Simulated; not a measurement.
# Cu5Sr, r2SCAN: a self-consistent calculation at fixed positions

Program: an electronic-structure code (development build), plane waves with its own PAW datasets. The cell is a known structure type with other elements put in, at an estimated volume. It was generated, and needn't be a real material.

## Input

Lengths are in Å, energies in eV and positions fractional. Keys for the starting density, mixing and convergence are left out.

```yaml
crystal:
  lattice:
    - [2.629033, 4.553615, 0.0]
    - [-2.629033, 4.553615, 0.0]
    - [0.0, 0.0, 4.279649]
  atoms:
    - { symbol: Cu, position: [0.3333, 0.3334, 0.0] }
    - { symbol: Cu, position: [0.6666, 0.6667, 0.0] }
    - { symbol: Cu, position: [0.5, 0.5, 0.5] }
    - { symbol: Cu, position: [0.5, 0.0, 0.5] }
    - { symbol: Cu, position: [0.0, 0.5, 0.5] }
    - { symbol: Sr, position: [0.0, 0.0, 0.0] }
kpoints:
  mp_grid: { grid: [4, 4, 4], shift: [0.0, 0.0, 0.5] }
magnetization:
  spin_polarized: false
scf:
  occupations: { method: fermi_dirac, width: 0.0434 }
  lower_state_search: "off"
hamiltonian:
  pseudopotentials: { kind: paw }
  xc: r2scan
basis:
  ecutwfc: 500
```

## Result

- Free energy: -36711.1649 eV per cell, -6118.5275 eV per atom (its zero depends on the PAW datasets)
- Energy extrapolated to zero smearing: -36711.1513 eV per cell
- Valence electrons: 105
- k-points at the start of the run: 14
- Spin: not polarised

Electrons near each atom are the smooth valence density's integral over a sphere (radii in Å: Cu 1.40, Sr 1.40). The spheres may overlap, only waves up to 11 Å⁻¹ are summed, and the values aren't ionic charges.

| Atom | Electrons |
|---|---|
| Cu 1 | 18.49 |
| Cu 2 | 18.49 |
| Cu 3 | 18.50 |
| Cu 4 | 18.51 |
| Cu 5 | 18.51 |
| Sr 6 | 7.98 |

Long-wave Fourier components of the smooth valence density, as its integral over the cell times exp(-iG·r), in electrons:

| h k l | d, Å | Re | Im |
|---|---|---|---|
| 0 1 0 | 4.554 | -26.9 | 0.01 |
| 1 0 0 | 4.554 | -26.9 | -0.01 |
| 1 1 0 | 4.554 | -26.9 | 0.00 |
| 0 0 1 | 4.280 | -10.0 | 0.00 |
| 0 1 1 | 3.119 | 4.84 | 0.00 |
| 0 1 -1 | 3.119 | 4.84 | 0.00 |
| 1 0 1 | 3.119 | 4.84 | 0.00 |
| 1 0 -1 | 3.119 | 4.84 | 0.00 |
| 1 1 1 | 3.119 | 4.85 | 0.00 |
| 1 1 -1 | 3.119 | 4.85 | 0.00 |
| 1 -1 0 | 2.629 | 17.5 | 0.02 |
| 1 2 0 | 2.629 | 17.5 | -0.01 |
| 2 1 0 | 2.629 | 17.5 | 0.01 |
| 0 2 0 | 2.277 | 28.1 | 0.01 |

This state isn't known to be the ground state.
